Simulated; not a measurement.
# Ni2Er2Sb2, PBE: a self-consistent calculation at fixed positions

Program: an electronic-structure code (development build), plane waves with its own PAW datasets. The cell is a known structure type with other elements put in, then strained and with its atoms displaced. It was generated, and needn't be a real material.

## Input

Lengths are in Å, energies in eV and positions fractional. Keys for the starting density, mixing and convergence are left out.

```yaml
crystal:
  lattice:
    - [4.363016, 0.028392, -0.006464]
    - [-2.156919, 3.945264, -0.006703]
    - [-0.010773, -0.019121, 7.448009]
  atoms:
    - { symbol: Ni, position: [0.430768, 0.665204, 0.046434] }
    - { symbol: Ni, position: [0.748619, 0.3204, 0.53408] }
    - { symbol: Er, position: [0.959162, 0.06918, 0.25451] }
    - { symbol: Er, position: [0.045433, 0.999509, 0.731595] }
    - { symbol: Sb, position: [0.24581, 0.644472, 0.463496] }
    - { symbol: Sb, position: [0.692224, 0.330783, 0.962289] }
kpoints:
  mp_grid: { grid: [5, 5, 3], shift: [0.0, 0.5, 0.0] }
magnetization:
  spin_polarized: false
scf:
  occupations: { method: fermi_dirac }
  lower_state_search: "off"
hamiltonian:
  pseudopotentials: { kind: paw }
  xc: pbe
basis:
  ecutwfc: 420
```

## Result

- Free energy: -48822.1269 eV per cell, -8137.0211 eV per atom (its zero depends on the PAW datasets)
- Energy extrapolated to zero smearing: -48821.5363 eV per cell
- Valence electrons: 110
- k-points at the start of the run: 38
- Spin: not polarised

Electrons near each atom are the smooth valence density's integral over a sphere (radii in Å: Ni 1.38, Er 1.40, Sb 1.40). The spheres may overlap, only waves up to 11 Å⁻¹ are summed, and the values aren't ionic charges.

| Atom | Electrons |
|---|---|
| Ni 1 | 17.61 |
| Ni 2 | 18.08 |
| Er 3 | 20.15 |
| Er 4 | 20.05 |
| Sb 5 | 13.70 |
| Sb 6 | 13.31 |

Long-wave Fourier components of the smooth valence density, as its integral over the cell times exp(-iG·r), in electrons:

| h k l | d, Å | Re | Im |
|---|---|---|---|
| 0 0 1 | 7.448 | -3.26 | -1.33 |
| 0 1 0 | 3.959 | 6.00 | -8.68 |
| 1 0 0 | 3.842 | 14.9 | 7.63 |
| 1 -1 0 | 3.801 | 1.30 | 12.6 |
| 0 0 2 | 3.724 | 12.3 | -7.86 |
| 0 1 -1 | 3.503 | -5.45 | 6.45 |
| 0 1 1 | 3.489 | 1.54 | 11.4 |
| 1 0 -1 | 3.421 | -17.5 | -3.67 |
| 1 0 1 | 3.407 | -19.1 | 1.64 |
| 1 -1 -1 | 3.386 | -9.41 | 7.19 |
| 1 -1 1 | 3.385 | 36.5 | 7.11 |
| 0 1 -2 | 2.719 | -46.2 | 4.30 |
| 0 1 2 | 2.706 | -41.9 | 3.18 |
| 1 0 -2 | 2.681 | -39.1 | 4.01 |

This state isn't known to be the ground state.
